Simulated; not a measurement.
# NiC, PBE: a self-consistent calculation at fixed positions

Program: an electronic-structure code (development build), plane waves with its own PAW datasets. The cell is a known structure type with other elements put in, at an estimated volume. It was generated, and needn't be a real material.

## Input

Lengths are in Å, energies in eV and positions fractional. Keys for the starting density, mixing and convergence are left out.

```yaml
crystal:
  lattice:
    - [3.199479, 0.0, 0.0]
    - [0.0, 3.199479, 0.0]
    - [0.0, 0.0, 3.199479]
  atoms:
    - { symbol: Ni, position: [0.0, 0.0, 0.0] }
    - { symbol: C, position: [0.5, 0.5, 0.5] }
kpoints:
  mp_grid: { grid: [6, 6, 6], shift: [0.5, 0.5, 0.5] }
magnetization:
  spin_polarized: false
scf:
  occupations: { method: gaussian, width: 0.1037 }
  lower_state_search: "off"
hamiltonian:
  pseudopotentials: { kind: paw }
  xc: pbe
basis:
  ecutwfc: 420
```

## Result

- Free energy: -6084.3878 eV per cell, -3042.1939 eV per atom (its zero depends on the PAW datasets)
- Energy extrapolated to zero smearing: -6084.3824 eV per cell
- Valence electrons: 22
- k-points at the start of the run: 10
- Spin: not polarised

Electrons near each atom are the smooth valence density's integral over a sphere (radii in Å: Ni 1.38, C 1.06). The spheres may overlap, only waves up to 11 Å⁻¹ are summed, and the values aren't ionic charges.

| Atom | Electrons |
|---|---|
| Ni 1 | 16.85 |
| C 2 | 2.98 |

Long-wave Fourier components of the smooth valence density, as its integral over the cell times exp(-iG·r), in electrons:

| h k l | d, Å | Re | Im |
|---|---|---|---|
| 0 0 1 | 3.200 | 11.6 | 0.00 |
| 0 1 0 | 3.200 | 11.6 | 0.00 |
| 1 0 0 | 3.200 | 11.6 | 0.00 |
| 0 1 1 | 2.262 | 12.9 | 0.00 |
| 0 1 -1 | 2.262 | 12.9 | 0.00 |
| 1 0 1 | 2.262 | 12.9 | 0.00 |
| 1 0 -1 | 2.262 | 12.9 | 0.00 |
| 1 1 0 | 2.262 | 12.9 | 0.00 |
| 1 -1 0 | 2.262 | 12.9 | 0.00 |
| 1 1 1 | 1.847 | 9.06 | 0.00 |
| 1 1 -1 | 1.847 | 9.06 | 0.00 |
| 1 -1 1 | 1.847 | 9.06 | 0.00 |
| 1 -1 -1 | 1.847 | 9.06 | 0.00 |
| 0 0 2 | 1.600 | 9.05 | 0.00 |

This state isn't known to be the ground state.
